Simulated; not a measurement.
# BiO, r2SCAN: a self-consistent calculation at fixed positions

Program: an electronic-structure code (development build), plane waves with its own PAW datasets. The cell is a known structure type with other elements put in, at an estimated volume. It was generated, and needn't be a real material.

## Input

Lengths are in Å, energies in eV and positions fractional. Keys for the starting density, mixing and convergence are left out.

```yaml
crystal:
  lattice:
    - [0.0, 2.528353, 2.528353]
    - [2.528353, 0.0, 2.528353]
    - [2.528353, 2.528353, 0.0]
  atoms:
    - { symbol: Bi, position: [0.0, 0.0, 0.0] }
    - { symbol: O, position: [0.5, 0.5, 0.5] }
kpoints:
  mp_grid: { grid: [6, 6, 6], shift: [0.0, 0.0, 0.0] }
magnetization:
  spin_polarized: false
scf:
  occupations: { method: fermi_dirac }
  lower_state_search: "off"
hamiltonian:
  pseudopotentials: { kind: paw }
  xc: r2scan
basis:
  ecutwfc: 500
```

## Result

- Free energy: -12977.9251 eV per cell, -6488.9625 eV per atom (its zero depends on the PAW datasets)
- Energy extrapolated to zero smearing: -12977.8993 eV per cell
- Valence electrons: 21
- k-points at the start of the run: 16
- Spin: not polarised

Electrons near each atom are the smooth valence density's integral over a sphere (radii in Å: Bi 1.40, O 0.95). The spheres may overlap, only waves up to 11 Å⁻¹ are summed, and the values aren't ionic charges.

| Atom | Electrons |
|---|---|
| Bi 1 | 12.68 |
| O 2 | 5.59 |

Long-wave Fourier components of the smooth valence density, as the integral over the cell of the density times exp(-iG·r), in electrons:

| h k l | d, Å | Re | Im |
|---|---|---|---|
| 0 1 0 | 2.920 | 3.23 | 0.00 |
| 1 0 0 | 2.920 | 3.23 | 0.00 |
| 0 0 1 | 2.920 | 3.23 | 0.00 |
| 1 1 1 | 2.920 | 3.23 | 0.00 |
| 0 1 1 | 2.528 | 10.4 | 0.00 |
| 1 0 1 | 2.528 | 10.4 | 0.00 |
| 1 1 0 | 2.528 | 10.4 | 0.00 |
| 1 -1 0 | 1.788 | 6.02 | 0.00 |
| 1 2 1 | 1.788 | 6.02 | 0.00 |
| 2 1 1 | 1.788 | 6.02 | 0.00 |
| 0 1 -1 | 1.788 | 6.02 | 0.00 |
| 1 0 -1 | 1.788 | 6.02 | 0.00 |
| 1 1 2 | 1.788 | 6.02 | 0.00 |
| 0 2 1 | 1.525 | 0.52 | 0.00 |

This state isn't known to be the ground state.
